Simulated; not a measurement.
# Gd3S3I3, revPBE: a self-consistent calculation at fixed positions

Program: an electronic-structure code (development build), plane waves with its own PAW datasets. The cell is a slab in vacuum. It was generated, and needn't be a real material.

## Input

Lengths are in Å, energies in eV and positions fractional. Keys for the starting density, mixing and convergence are left out.

```yaml
crystal:
  lattice:
    - [10.474636, 0.0, 0.0]
    - [-0.186831, 3.959263, 0.0]
    - [0.0, 0.0, 24.60720125]
  atoms:
    - { symbol: Gd, position: [0.853584, 0.523592, 0.65457266], spin: 7.0 }
    - { symbol: Gd, position: [0.051433, 0.505316, 0.46750435], spin: 7.0 }
    - { symbol: Gd, position: [0.282916, 0.457351, 0.64818208], spin: -7.0 }
    - { symbol: S, position: [0.332101, 0.484869, 0.42122876] }
    - { symbol: S, position: [0.772353, 0.44703, 0.41139396] }
    - { symbol: S, position: [0.562348, 0.511688, 0.59035468] }
    - { symbol: I, position: [0.286961, 0.026669, 0.54180811] }
    - { symbol: I, position: [0.544995, 0.028555, 0.34542734] }
    - { symbol: I, position: [0.861902, 0.044027, 0.52904123] }
kpoints:
  mp_grid: { grid: [2, 5, 1], shift: [0.0, 0.0, 0.0] }
magnetization:
  spin_polarized: true
scf:
  occupations: { method: cold, width: 0.0916 }
hamiltonian:
  pseudopotentials: { kind: paw }
  xc: revpbe
efield:
  axis: 3
  dipole_correction: true
basis:
  ecutwfc: 420
```

## Result

- Free energy: -53289.6100 eV per cell, -5921.0678 eV per atom (its zero depends on the PAW datasets)
- Energy extrapolated to zero smearing: -53289.6011 eV per cell
- Valence electrons: 123
- k-points at the start of the run: 6
- Spin: collinear
- Total spin moment of the cell: about 3.3 μB

Electrons near each atom are the smooth valence density's integral over a sphere (radii in Å: Gd 1.40, S 1.32, I 1.40). The spheres may overlap, only waves up to 11 Å⁻¹ are summed, and the values aren't ionic charges. The spin moments are the program's own, from other spheres that don't overlap.

| Atom | Electrons | Spin moment, μB |
|---|---|---|
| Gd 1 | 15.52 | 6.79 |
| Gd 2 | 15.54 | 6.87 |
| Gd 3 | 15.55 | -6.90 |
| S 4 | 4.89 | -0.92 |
| S 5 | 4.88 | -1.01 |
| S 6 | 4.96 | -0.10 |
| I 7 | 15.04 | -0.03 |
| I 8 | 14.86 | -0.80 |
| I 9 | 15.07 | -0.06 |

Long-wave Fourier components of the smooth valence density, as the integral over the cell of the density times exp(-iG·r), in electrons:

| h k l | d, Å | Re | Im |
|---|---|---|---|
| 0 0 1 | 24.607 | -95.7 | 16.0 |
| 0 0 2 | 12.304 | 36.3 | -19.8 |
| 1 0 0 | 10.463 | 6.54 | -4.45 |
| 1 0 1 | 9.629 | -4.67 | 19.8 |
| 1 0 -1 | 9.629 | -16.8 | -8.49 |
| 0 0 3 | 8.202 | 9.49 | 10.5 |
| 1 0 2 | 7.971 | 12.2 | -20.3 |
| 1 0 -2 | 7.971 | 27.3 | 4.91 |
| 1 0 3 | 6.455 | -22.3 | 2.98 |
| 1 0 -3 | 6.455 | -29.4 | 11.9 |
| 0 0 4 | 6.152 | -14.4 | 1.67 |
| 1 0 4 | 5.303 | 26.6 | 17.9 |
| 1 0 -4 | 5.303 | 21.3 | -25.6 |
| 2 0 0 | 5.231 | -11.9 | 25.4 |

A later search on this cell and these settings reached a state 7.2 meV per atom lower, so the state above isn't the ground state.
